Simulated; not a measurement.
# CoO3Ca2, PBE +U with spin-orbit coupling: a self-consistent calculation at fixed positions

Program: an electronic-structure code (development build), plane waves with its own PAW datasets. The cell is strained, with displaced atoms. It was generated, and needn't be a real material.

## Input

Lengths are in Å, energies in eV and positions fractional. Keys for the starting density, mixing and convergence are left out.

```yaml
crystal:
  lattice:
    - [2.432629, 2.29878, -0.044936]
    - [2.453549, -2.320965, -0.006788]
    - [1.666836, 0.08279, -11.103281]
  atoms:
    - { symbol: Co, position: [0.687874, 0.717197, 0.490906], spin: 3, spin_axis: [0.7754, 0.46477, 0.42749] }
    - { symbol: O, position: [0.188892, 0.221951, 0.497298] }
    - { symbol: O, position: [0.815276, 0.843871, 0.320975] }
    - { symbol: Ca, position: [0.317456, 0.345695, 0.281441] }
    - { symbol: Ca, position: [0.161548, 0.167366, 0.713346] }
    - { symbol: O, position: [0.643894, 0.713738, 0.670649] }
kpoints:
  mp_grid: { grid: [5, 5, 2], shift: [0.0, 0.5, 0.0] }
magnetization:
  noncollinear: true
  spin_orbit: true
scf:
  occupations: { method: fermi_dirac }
hamiltonian:
  pseudopotentials: { kind: paw_fr }
  xc: pbe
  hubbard:
    projectors: all-electron-ortho-atomic
    sites: [{ species: Co, l: d, u_eff: 2.56 }]
basis:
  ecutwfc: 420
```

## Result

- Free energy: -10465.1307 eV per cell, -1744.1885 eV per atom (its zero depends on the PAW datasets)
- Energy extrapolated to zero smearing: -10465.1063 eV per cell
- Valence electrons: 55
- k-points at the start of the run: 50
- Spin: spinor wavefunctions
- Total spin moment of the cell: about (0.1, 0.1, 2.8) μB

Electrons near each atom are the smooth valence density's integral over a sphere (radii in Å: Co 1.39, O 0.95, Ca 1.40). The spheres may overlap, only waves up to 11 Å⁻¹ are summed, and the values aren't ionic charges. The spin moments are the program's own, under a smooth weight round each atom that overlaps its neighbours', so an atom can show some of a neighbour's spin and they needn't add up to the total.

| Atom | Electrons | Spin moment (x, y, z), μB |
|---|---|---|
| Co 1 | 16.32 | 0.12, 0.07, 2.43 |
| O 2 | 5.54 | 0.01, 0.00, 0.15 |
| O 3 | 5.67 | 0.01, 0.01, 0.14 |
| Ca 4 | 8.57 | 0.00, 0.00, 0.01 |
| Ca 5 | 8.57 | 0.00, 0.00, 0.01 |
| O 6 | 5.65 | 0.00, 0.00, 0.10 |

Eigenvalues of the Hubbard occupation matrices (spin and orbital together):

- Co 1 3d: 0.07 0.10 0.20 0.92 0.98 0.99 0.99 0.99 1.00 1.00

Long-wave Fourier components of the smooth valence density, as its integral over the cell times exp(-iG·r), in electrons:

| h k l | d, Å | Re | Im |
|---|---|---|---|
| 0 0 1 | 11.084 | -31.9 | -1.24 |
| 0 0 2 | 5.542 | -0.52 | 1.08 |
| 0 0 3 | 3.695 | -0.24 | -1.39 |
| 0 1 0 | 3.356 | -0.64 | 6.49 |
| 1 0 0 | 3.317 | -3.50 | 5.08 |
| 0 1 1 | 3.303 | 1.52 | -6.70 |
| 1 0 1 | 3.289 | 4.35 | -7.50 |
| 0 1 -1 | 3.127 | 0.81 | -12.3 |
| 1 0 -1 | 3.077 | 2.53 | -9.95 |
| 1 0 2 | 3.012 | -4.67 | 12.7 |
| 0 1 2 | 3.005 | -3.18 | 11.5 |
| 0 0 4 | 2.771 | 20.4 | 3.20 |
| 0 1 -2 | 2.753 | -1.43 | 10.8 |
| 1 0 -2 | 2.705 | -1.54 | 9.98 |

This state isn't known to be the ground state.
